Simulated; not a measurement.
# IrHg, PBE +U with spin-orbit coupling: a self-consistent calculation at fixed positions

Program: an electronic-structure code (development build), plane waves with its own PAW datasets. The cell is a known structure type with other elements put in, at an estimated volume. It was generated, and needn't be a real material.

## Input

Lengths are in Å, energies in eV and positions fractional. Keys for the starting density, mixing and convergence are left out.

```yaml
crystal:
  lattice:
    - [0.0, 2.74236917, 2.74236917]
    - [2.74236917, 0.0, 2.74236917]
    - [2.74236917, 2.74236917, 0.0]
  atoms:
    - { symbol: Ir, position: [0.0, 0.0, 0.0], spin: 1, spin_axis: [0.0, 0.70711, 0.70711] }
    - { symbol: Hg, position: [0.5, 0.5, 0.5] }
kpoints:
  mp_grid: { grid: [6, 6, 6], shift: [0.0, 0.0, 0.0] }
magnetization:
  noncollinear: true
  spin_orbit: true
scf:
  occupations: { method: fermi_dirac }
hamiltonian:
  pseudopotentials: { kind: paw_fr }
  xc: pbe
  hubbard:
    projectors: all-electron-ortho-atomic
    sites: [{ species: Ir, l: d, u_eff: 3.92 }]
basis:
  ecutwfc: 420
```

## Result

- Free energy: -25817.2136 eV per cell, -12908.6068 eV per atom (its zero depends on the PAW datasets)
- Energy extrapolated to zero smearing: -25817.1968 eV per cell
- Valence electrons: 37
- k-points at the start of the run: 46
- Spin: spinor wavefunctions
- Total spin moment of the cell: about (0.0, 0.2, 0.2) μB

Electrons near each atom are the smooth valence density's integral over a sphere (radii in Å: Ir 1.40, Hg 1.40). The spheres may overlap, only waves up to 11 Å⁻¹ are summed, and the values aren't ionic charges. The spin moments are the program's own, under a smooth weight round each atom that overlaps its neighbours', so an atom can show some of a neighbour's spin and they needn't add up to the total.

| Atom | Electrons | Spin moment (x, y, z), μB |
|---|---|---|
| Ir 1 | 15.79 | 0.00, 0.12, 0.12 |
| Hg 2 | 18.74 | 0.00, 0.01, 0.01 |

Eigenvalues of the Hubbard occupation matrices (spin and orbital together):

- Ir 1 5d: 0.06 0.85 0.85 0.86 0.87 0.96 0.96 0.97 0.97 0.97

Long-wave Fourier components of the smooth valence density, as its integral over the cell times exp(-iG·r), in electrons:

| h k l | d, Å | Re | Im |
|---|---|---|---|
| 0 0 1 | 3.167 | -2.52 | 0.00 |
| 0 1 0 | 3.167 | -2.52 | 0.00 |
| 1 0 0 | 3.167 | -2.50 | 0.00 |
| 1 1 1 | 3.167 | -2.50 | 0.00 |
| 0 1 1 | 2.742 | 20.5 | 0.00 |
| 1 0 1 | 2.742 | 20.5 | 0.00 |
| 1 1 0 | 2.742 | 20.5 | 0.00 |
| 0 1 -1 | 1.939 | 12.8 | 0.00 |
| 1 0 -1 | 1.939 | 12.8 | 0.00 |
| 1 1 2 | 1.939 | 12.8 | 0.00 |
| 1 -1 0 | 1.939 | 12.8 | 0.00 |
| 1 2 1 | 1.939 | 12.8 | 0.00 |
| 2 1 1 | 1.939 | 12.8 | 0.00 |
| 0 1 2 | 1.654 | -1.57 | 0.00 |

This state isn't known to be the ground state.
